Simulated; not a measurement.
# O3ClRb, PBE: a self-consistent calculation at fixed positions

Program: an electronic-structure code (development build), plane waves with its own PAW datasets. The cell is a known structure type with other elements put in, at an estimated volume. It was generated, and needn't be a real material.

## Input

Lengths are in Å, energies in eV and positions fractional. Keys for the starting density, mixing and convergence are left out.

```yaml
crystal:
  lattice:
    - [4.39961, 0.0, 0.0]
    - [0.368155, 4.384175, 0.0]
    - [0.368155, 0.338532, 4.371089]
  atoms:
    - { symbol: O, position: [0.625, 0.625, 0.125] }
    - { symbol: O, position: [0.125, 0.625, 0.625] }
    - { symbol: O, position: [0.625, 0.125, 0.625] }
    - { symbol: Cl, position: [0.5, 0.5, 0.5] }
    - { symbol: Rb, position: [0.0, 0.0, 0.0] }
kpoints:
  mp_grid: { grid: [4, 4, 4], shift: [0.5, 0.5, 0.5] }
magnetization:
  spin_polarized: false
scf:
  occupations: { method: cold, width: 0.0863 }
  lower_state_search: "off"
hamiltonian:
  pseudopotentials: { kind: paw }
  xc: pbe
basis:
  ecutwfc: 420
```

## Result

- Free energy: -6041.9669 eV per cell, -1208.3934 eV per atom (its zero depends on the PAW datasets)
- Energy extrapolated to zero smearing: -6041.9669 eV per cell
- Valence electrons: 34
- k-points at the start of the run: 10
- Spin: not polarised

Electrons near each atom are the smooth valence density's integral over a sphere (radii in Å: O 0.95, Cl 1.28, Rb 1.40). The spheres may overlap, only waves up to 11 Å⁻¹ are summed, and the values aren't ionic charges.

| Atom | Electrons |
|---|---|
| O 1 | 5.51 |
| O 2 | 5.51 |
| O 3 | 5.51 |
| Cl 4 | 6.70 |
| Rb 5 | 7.56 |

Long-wave Fourier components of the smooth valence density, as its integral over the cell times exp(-iG·r), in electrons:

| h k l | d, Å | Re | Im |
|---|---|---|---|
| 0 1 0 | 4.371 | -2.35 | 3.74 |
| 1 0 0 | 4.371 | -2.35 | 3.74 |
| 0 0 1 | 4.371 | -2.35 | 3.74 |
| 0 1 1 | 3.217 | 8.06 | 4.42 |
| 1 0 1 | 3.217 | 8.06 | 4.42 |
| 1 1 0 | 3.217 | 8.06 | 4.42 |
| 1 -1 0 | 2.978 | 2.76 | 0.00 |
| 0 1 -1 | 2.978 | 2.76 | 0.00 |
| 1 0 -1 | 2.978 | 2.76 | 0.00 |
| 1 1 1 | 2.744 | -7.62 | -8.62 |
| 1 1 -1 | 2.461 | 8.75 | -7.98 |
| 1 -1 1 | 2.461 | 8.75 | -7.98 |
| 1 -1 -1 | 2.461 | 8.75 | 7.98 |
| 0 2 0 | 2.186 | 4.11 | -10.0 |

This state isn't known to be the ground state.
